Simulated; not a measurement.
# O8Mo2Cu2, r2SCAN: a self-consistent calculation at fixed positions

Program: an electronic-structure code (development build), plane waves with its own PAW datasets. The cell is a slab in vacuum. It was generated, and needn't be a real material.

## Input

Lengths are in Å, energies in eV and positions fractional. Keys for the starting density, mixing and convergence are left out.

```yaml
crystal:
  lattice:
    - [4.882721, 0.0, 0.0]
    - [-0.897347, -5.840985, 0.0]
    - [0.0, 0.0, 17.314101]
  atoms:
    - { symbol: O, position: [0.770561, 0.382933, 0.11555] }
    - { symbol: O, position: [0.169963, 0.6177, 0.072501] }
    - { symbol: Mo, position: [0.031518, 0.333036, 0.028673] }
    - { symbol: Mo, position: [0.934847, 0.658657, 0.172458] }
    - { symbol: O, position: [0.18467, 0.40803, 0.226022] }
    - { symbol: O, position: [0.747068, 0.601364, 0.252593] }
    - { symbol: Cu, position: [0.482363, 0.855889, 0.017266] }
    - { symbol: Cu, position: [0.456736, 0.167856, 0.166693] }
    - { symbol: O, position: [0.255266, 0.139438, 0.074347] }
    - { symbol: O, position: [0.725961, 0.855066, 0.113989] }
    - { symbol: O, position: [0.652962, 0.125526, 0.272131] }
    - { symbol: O, position: [0.239852, 0.896289, 0.212253] }
kpoints:
  mp_grid: { grid: [4, 3, 1], shift: [0.5, 0.5, 0.0] }
magnetization:
  spin_polarized: false
scf:
  occupations: { method: methfessel_paxton, width: 0.0276 }
  lower_state_search: "off"
hamiltonian:
  pseudopotentials: { kind: paw }
  xc: r2scan
basis:
  ecutwfc: 500
```

## Result

- Free energy: -27727.4735 eV per cell, -2310.6228 eV per atom (its zero depends on the PAW datasets)
- Energy extrapolated to zero smearing: -27727.4723 eV per cell
- Valence electrons: 114
- k-points at the start of the run: 6
- Spin: not polarised

Electrons near each atom are the smooth valence density's integral over a sphere (radii in Å: O 0.95, Mo 1.40, Cu 1.40). The spheres may overlap, only waves up to 11 Å⁻¹ are summed, and the values aren't ionic charges.

| Atom | Electrons |
|---|---|
| O 1 | 5.72 |
| O 2 | 5.70 |
| Mo 3 | 12.87 |
| Mo 4 | 13.62 |
| O 5 | 5.31 |
| O 6 | 5.69 |
| Cu 7 | 18.14 |
| Cu 8 | 18.73 |
| O 9 | 5.65 |
| O 10 | 5.60 |
| O 11 | 5.17 |
| O 12 | 5.51 |

Long-wave Fourier components of the smooth valence density, as its integral over the cell times exp(-iG·r), in electrons:

| h k l | d, Å | Re | Im |
|---|---|---|---|
| 0 0 1 | 17.314 | 68.6 | -69.7 |
| 0 0 2 | 8.657 | -0.32 | -58.1 |
| 0 1 0 | 5.841 | 5.44 | -1.81 |
| 0 0 3 | 5.771 | -10.0 | -10.8 |
| 0 1 1 | 5.535 | 0.37 | 1.26 |
| 0 1 -1 | 5.535 | 10.5 | 2.42 |
| 0 1 2 | 4.842 | 1.23 | 5.51 |
| 0 1 -2 | 4.842 | 8.95 | 8.51 |
| 1 0 0 | 4.826 | -11.2 | -4.23 |
| 1 0 1 | 4.649 | -5.86 | -2.59 |
| 1 0 -1 | 4.649 | -8.41 | -12.9 |
| 0 0 4 | 4.329 | 14.3 | 0.91 |
| 1 0 2 | 4.215 | -6.20 | -5.22 |
| 1 0 -2 | 4.215 | 2.22 | -11.0 |

This state isn't known to be the ground state.
